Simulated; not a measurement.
# NiAu2Cu, a composed functional: a self-consistent calculation at fixed positions

Program: an electronic-structure code (development build), plane waves with its own PAW datasets. The cell is a known structure type with other elements put in, at an estimated volume. It was generated, and needn't be a real material.

## Input

Lengths are in Å, energies in eV and positions fractional. Keys for the starting density, mixing and convergence are left out.

```yaml
crystal:
  lattice:
    - [1.741625, 3.016579, 0.0]
    - [-1.741625, 3.016579, 0.0]
    - [-1.741625, 1.005522, 6.568185]
  atoms:
    - { symbol: Ni, position: [0.5, 0.0, 0.5] }
    - { symbol: Au, position: [0.104, 0.792, 0.312] }
    - { symbol: Au, position: [0.896, 0.208, 0.688] }
    - { symbol: Cu, position: [0.0, 0.0, 0.0] }
kpoints:
  mp_grid: { grid: [4, 4, 2], shift: [0, 0, 0] }
magnetization:
  spin_polarized: false
scf:
  occupations: { method: fermi_dirac }
hamiltonian:
  pseudopotentials: { kind: paw }
  xc:
    exchange: pbe
    correlation: pbe
    exx: { coeff: 0.441, omega: 0.139 }
basis:
  ecutwfc: 420
```

## Result

The hybrid ran on the mesh above. Its free energy and density were then corrected to a 6×6×3 mesh, by adding the change that a PBE run showed between the two meshes.

- Free energy: -38763.0597 eV per cell, -9690.7649 eV per atom (its zero depends on the PAW datasets)
- Valence electrons: 75
- k-points at the start of the run: 14
- Spin: not polarised

Electrons near each atom are the smooth valence density's integral over a sphere (radii in Å: Ni 1.38, Au 1.40, Cu 1.40). The spheres may overlap, only waves up to 11 Å⁻¹ are summed, and the values aren't ionic charges.

| Atom | Electrons |
|---|---|
| Ni 1 | 18.37 |
| Au 2 | 18.29 |
| Au 3 | 18.29 |
| Cu 4 | 19.55 |

Long-wave Fourier components of the smooth valence density, as its integral over the cell times exp(-iG·r), in electrons:

| h k l | d, Å | Re | Im |
|---|---|---|---|
| 0 0 1 | 6.568 | -12.0 | 0.00 |
| 0 0 2 | 3.284 | 11.4 | 0.00 |
| 1 0 0 | 2.982 | 19.5 | 0.00 |
| 1 1 0 | 2.982 | 19.5 | 0.00 |
| 0 1 1 | 2.982 | 19.5 | 0.00 |
| 1 0 -1 | 2.884 | 33.8 | 0.00 |
| 1 1 1 | 2.884 | 33.8 | 0.00 |
| 0 1 0 | 2.884 | 33.8 | 0.00 |
| 1 0 1 | 2.573 | 8.87 | 0.00 |
| 1 1 -1 | 2.573 | 8.87 | 0.00 |
| 0 1 2 | 2.573 | 8.86 | 0.00 |
| 1 1 2 | 2.395 | -17.4 | 0.00 |
| 0 1 -1 | 2.395 | -17.4 | 0.00 |
| 1 0 -2 | 2.395 | -17.4 | 0.00 |

This state isn't known to be the ground state.
